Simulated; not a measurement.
# Br6Ti2, a composed functional: a self-consistent calculation at fixed positions

Program: an electronic-structure code (development build), plane waves with its own PAW datasets. The cell is a known structure type with other elements put in, at an estimated volume. It was generated, and needn't be a real material.

## Input

Lengths are in Å, energies in eV and positions fractional. Keys for the starting density, mixing and convergence are left out.

```yaml
crystal:
  lattice:
    - [6.473965, 0.0, 0.0]
    - [-3.236983, 5.606621, 0.0]
    - [0.0, 0.0, 5.901592]
  atoms:
    - { symbol: Br, position: [0.31705, 0.0, 0.25] }
    - { symbol: Br, position: [0.31705, 0.31705, 0.75] }
    - { symbol: Br, position: [0.0, 0.31705, 0.25] }
    - { symbol: Br, position: [0.68295, 0.0, 0.75] }
    - { symbol: Br, position: [0.68295, 0.68295, 0.25] }
    - { symbol: Br, position: [0.0, 0.68295, 0.75] }
    - { symbol: Ti, position: [0.0, 0.0, 0.0] }
    - { symbol: Ti, position: [0.0, 0.0, 0.5] }
kpoints:
  mp_grid: { grid: [3, 3, 3], shift: [0.0, 0.0, 0.0] }
magnetization:
  spin_polarized: false
scf:
  occupations: { method: fermi_dirac }
  lower_state_search: "off"
hamiltonian:
  pseudopotentials: { kind: paw }
  xc: { exchange: r2scan, correlation: pbesol }
basis:
  ecutwfc: 500
```

## Result

- Free energy: -21822.1929 eV per cell, -2727.7741 eV per atom (its zero depends on the PAW datasets)
- Energy extrapolated to zero smearing: -21822.1691 eV per cell
- Valence electrons: 66
- k-points at the start of the run: 6
- Spin: not polarised

Electrons near each atom are the smooth valence density's integral over a sphere (radii in Å: Br 1.40, Ti 1.40). The spheres may overlap, only waves up to 11 Å⁻¹ are summed, and the values aren't ionic charges.

| Atom | Electrons |
|---|---|
| Br 1 | 6.19 |
| Br 2 | 6.19 |
| Br 3 | 6.19 |
| Br 4 | 6.19 |
| Br 5 | 6.19 |
| Br 6 | 6.19 |
| Ti 7 | 10.94 |
| Ti 8 | 10.94 |

Long-wave Fourier components of the smooth valence density, as the integral over the cell of the density times exp(-iG·r), in electrons:

| h k l | d, Å | Re | Im |
|---|---|---|---|
| 0 1 0 | 5.607 | 22.0 | 0.00 |
| 1 0 0 | 5.607 | 22.0 | 0.00 |
| 1 -1 0 | 5.607 | 22.0 | 0.00 |
| 1 1 0 | 3.237 | 5.71 | 0.00 |
| 1 -2 0 | 3.237 | 5.71 | 0.00 |
| 2 -1 0 | 3.237 | 5.71 | 0.00 |
| 0 0 2 | 2.951 | -2.78 | 0.00 |
| 1 1 1 | 2.838 | -13.2 | 0.00 |
| 1 1 -1 | 2.838 | 13.2 | 0.00 |
| 1 -2 1 | 2.838 | -13.2 | 0.00 |
| 1 -2 -1 | 2.838 | 13.2 | 0.00 |
| 2 -1 1 | 2.838 | 13.2 | 0.00 |
| 2 -1 -1 | 2.838 | -13.2 | 0.00 |
| 0 2 0 | 2.803 | 11.8 | 0.00 |

This state isn't known to be the ground state.
